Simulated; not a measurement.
# S4Li2Nb2Se, a composed functional: a self-consistent calculation at fixed positions

Program: an electronic-structure code (development build), plane waves with its own PAW datasets. The cell is a crystal's, with a point defect. It was generated, and needn't be a real material.

## Input

Lengths are in Å, energies in eV and positions fractional. Keys for the starting density, mixing and convergence are left out.

```yaml
crystal:
  lattice:
    - [1.743757, 3.073322, -0.005541]
    - [-1.883443, 3.15397, -0.016902]
    - [0.043997, -0.05018, 13.824209]
  atoms:
    - { symbol: S, position: [0.383645, 0.343476, 0.125524] }
    - { symbol: S, position: [0.697298, 0.660257, 0.627305] }
    - { symbol: S, position: [0.346819, 0.365931, 0.365123] }
    - { symbol: S, position: [0.667438, 0.685387, 0.856451] }
    - { symbol: Li, position: [0.009324, 0.992764, 0.008249] }
    - { symbol: Li, position: [0.985, 0.014982, 0.499409] }
    - { symbol: Nb, position: [0.977492, 0.018564, 0.244673] }
    - { symbol: Nb, position: [0.993667, 0.014095, 0.7459] }
    - { symbol: Se, position: [0.298576, 0.339882, 0.611325] }
kpoints:
  mp_grid: { grid: [4, 3, 1], shift: [0, 0, 0] }
magnetization:
  spin_polarized: false
scf:
  occupations: { method: fermi_dirac }
hamiltonian:
  pseudopotentials: { kind: paw }
  xc: { exchange: pbesol, correlation: pbesol, exx: { coeff: 0.158 } }
basis:
  ecutwfc: 420
```

## Result

The hybrid ran on the mesh above. Its free energy and density were then corrected to a 6×6×2 mesh, by adding the change that a PBEsol run showed between the two meshes.

- Free energy: -18408.5570 eV per cell, -2045.3952 eV per atom (its zero depends on the PAW datasets)
- Valence electrons: 72
- k-points at the start of the run: 7
- Spin: not polarised

Electrons near each atom are the smooth valence density's integral over a sphere (radii in Å: S 1.32, Li 1.40, Nb 1.40, Se 1.40). The spheres may overlap, only waves up to 11 Å⁻¹ are summed, and the values aren't ionic charges.

| Atom | Electrons |
|---|---|
| S 1 | 5.36 |
| S 2 | 6.52 |
| S 3 | 5.31 |
| S 4 | 5.37 |
| Li 5 | 2.50 |
| Li 6 | 2.78 |
| Nb 7 | 11.04 |
| Nb 8 | 11.35 |
| Se 9 | 16.31 |

Long-wave Fourier components of the smooth valence density, as its integral over the cell times exp(-iG·r), in electrons:

| h k l | d, Å | Re | Im |
|---|---|---|---|
| 0 0 1 | 13.824 | -12.0 | 10.2 |
| 0 0 2 | 6.912 | -16.8 | -16.1 |
| 0 0 3 | 4.608 | 6.13 | 10.3 |
| 0 0 4 | 3.456 | -4.48 | -4.58 |
| 0 1 0 | 3.195 | 5.79 | -10.6 |
| 0 1 -1 | 3.119 | 6.11 | 10.4 |
| 1 1 0 | 3.111 | 6.01 | 9.35 |
| 0 1 1 | 3.106 | 4.06 | 3.93 |
| 1 0 0 | 3.073 | 8.18 | -8.27 |
| 1 1 -1 | 3.040 | 3.66 | 0.17 |
| 1 1 1 | 3.031 | 7.83 | -12.4 |
| 1 0 1 | 3.001 | 2.88 | 6.47 |
| 1 0 -1 | 2.999 | 0.96 | 8.71 |
| 0 1 -2 | 2.910 | -0.53 | -5.43 |

This state isn't known to be the ground state.
